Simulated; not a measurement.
# Ga, PBE: a self-consistent calculation at fixed positions

Program: an electronic-structure code (development build), plane waves with its own PAW datasets. The system is an isolated atom, molecule or cluster in a periodic box.

## Input

Lengths are in Å, energies in eV and positions fractional. Keys for the starting density, mixing and convergence are left out.

```yaml
crystal:
  lattice:
    - [8.413303, 0.0, 0.0]
    - [0.0, 10.529531, 0.0]
    - [0.0, 0.0, 9.929283]
  atoms:
    - { symbol: Ga, position: [0.972999, 0.922258, 0.363454] }
kpoints:
  mp_grid: { grid: [1, 1, 1], shift: [0.0, 0.0, 0.0] }
magnetization:
  spin_polarized: false
scf:
  occupations: { method: fermi_dirac }
  lower_state_search: "off"
hamiltonian:
  pseudopotentials: { kind: paw }
  xc: pbe
basis:
  ecutwfc: 420
```

## Result

- Free energy: -3780.3720 eV per cell, -3780.3720 eV per atom (its zero depends on the PAW datasets)
- Energy extrapolated to zero smearing: -3780.2374 eV per cell
- Valence electrons: 13
- k-points at the start of the run: 1
- Spin: not polarised

Electrons near each atom are the smooth valence density's integral over a sphere (radii in Å: Ga 1.40). The spheres may overlap, only waves up to 11 Å⁻¹ are summed, and the values aren't ionic charges.

| Atom | Electrons |
|---|---|
| Ga 1 | 11.49 |

Long-wave Fourier components of the smooth valence density, as its integral over the cell times exp(-iG·r), in electrons:

| h k l | d, Å | Re | Im |
|---|---|---|---|
| 0 1 0 | 10.530 | 11.0 | 5.84 |
| 0 0 1 | 9.929 | -8.10 | -9.37 |
| 1 0 0 | 8.413 | 12.0 | 2.06 |
| 0 1 1 | 7.224 | -2.65 | -11.6 |
| 0 1 -1 | 7.224 | -11.1 | 4.30 |
| 1 1 0 | 6.573 | 9.29 | 7.18 |
| 1 -1 0 | 6.573 | 11.1 | -3.68 |
| 1 0 1 | 6.419 | -6.04 | -10.0 |
| 1 0 -1 | 6.419 | -9.04 | 7.43 |
| 1 1 1 | 5.481 | -0.62 | -11.3 |
| 1 1 -1 | 5.481 | -11.1 | 2.24 |
| 1 -1 1 | 5.481 | -9.70 | -5.80 |
| 1 -1 -1 | 5.481 | -4.34 | 10.4 |
| 0 2 0 | 5.265 | 6.24 | 9.24 |

This state isn't known to be the ground state.
